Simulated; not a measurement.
# Hg2S8Bi4, r2SCAN: a self-consistent calculation at fixed positions

Program: an electronic-structure code (development build), plane waves with its own PAW datasets. The cell is a crystal's, with a point defect. It was generated, and needn't be a real material.

## Input

Lengths are in Å, energies in eV and positions fractional. Keys for the starting density, mixing and convergence are left out.

```yaml
crystal:
  lattice:
    - [0.001884, 3.982608, 0.005993]
    - [6.953344, -1.988016, 0.013532]
    - [-0.478294, 1.972905, -12.057506]
  atoms:
    - { symbol: Hg, position: [0.042435, 0.982488, 0.005442] }
    - { symbol: S, position: [0.039935, 0.491971, 0.522699] }
    - { symbol: Bi, position: [0.218012, 0.102461, 0.635285] }
    - { symbol: Bi, position: [0.728162, 0.881084, 0.372386] }
    - { symbol: Bi, position: [0.356262, 0.560296, 0.852527] }
    - { symbol: Bi, position: [0.650728, 0.43875, 0.171796] }
    - { symbol: S, position: [0.694423, 0.281138, 0.95129] }
    - { symbol: S, position: [0.333998, 0.688773, 0.043953] }
    - { symbol: S, position: [0.99948, 0.837616, 0.843632] }
    - { symbol: Hg, position: [0.978769, 0.155268, 0.172208] }
    - { symbol: S, position: [0.733361, 0.866071, 0.551769] }
    - { symbol: S, position: [0.40064, 0.151048, 0.421986] }
    - { symbol: S, position: [0.915796, 0.382022, 0.682637] }
    - { symbol: S, position: [0.144316, 0.655032, 0.32126] }
kpoints:
  mp_grid: { grid: [5, 3, 2], shift: [0.0, 0.5, 0.0] }
magnetization:
  spin_polarized: false
scf:
  occupations: { method: fermi_dirac }
  lower_state_search: "off"
hamiltonian:
  pseudopotentials: { kind: paw }
  xc: r2scan
basis:
  ecutwfc: 500
```

## Result

- Free energy: -84543.0594 eV per cell, -6038.7900 eV per atom (its zero depends on the PAW datasets)
- Energy extrapolated to zero smearing: -84542.9653 eV per cell
- Valence electrons: 148
- k-points at the start of the run: 16
- Spin: not polarised

Electrons near each atom are the smooth valence density's integral over a sphere (radii in Å: Hg 1.40, S 1.32, Bi 1.40). The spheres may overlap, only waves up to 11 Å⁻¹ are summed, and the values aren't ionic charges.

| Atom | Electrons |
|---|---|
| Hg 1 | 18.99 |
| S 2 | 5.20 |
| Bi 3 | 12.74 |
| Bi 4 | 13.02 |
| Bi 5 | 12.70 |
| Bi 6 | 12.68 |
| S 7 | 5.19 |
| S 8 | 5.31 |
| S 9 | 5.53 |
| Hg 10 | 18.89 |
| S 11 | 5.60 |
| S 12 | 5.28 |
| S 13 | 5.44 |
| S 14 | 5.35 |

Long-wave Fourier components of the smooth valence density, as its integral over the cell times exp(-iG·r), in electrons:

| h k l | d, Å | Re | Im |
|---|---|---|---|
| 0 0 1 | 12.059 | 17.5 | -13.5 |
| 0 1 0 | 6.948 | 18.3 | -7.72 |
| 0 1 -1 | 6.133 | 3.58 | 3.59 |
| 0 0 2 | 6.030 | 6.93 | -9.32 |
| 0 1 1 | 5.914 | -8.40 | -10.1 |
| 0 1 -2 | 4.652 | 49.4 | 15.6 |
| 0 1 2 | 4.462 | -12.6 | 3.29 |
| 0 0 3 | 4.020 | -1.15 | 5.00 |
| 1 0 0 | 3.790 | 23.6 | -1.70 |
| 1 -1 1 | 3.785 | 17.4 | -3.63 |
| 1 -1 0 | 3.775 | 26.4 | 7.61 |
| 1 0 1 | 3.773 | 31.1 | -9.30 |
| 0 1 -3 | 3.545 | 22.1 | 15.6 |
| 1 0 -1 | 3.477 | -8.79 | 1.29 |

This state isn't known to be the ground state.
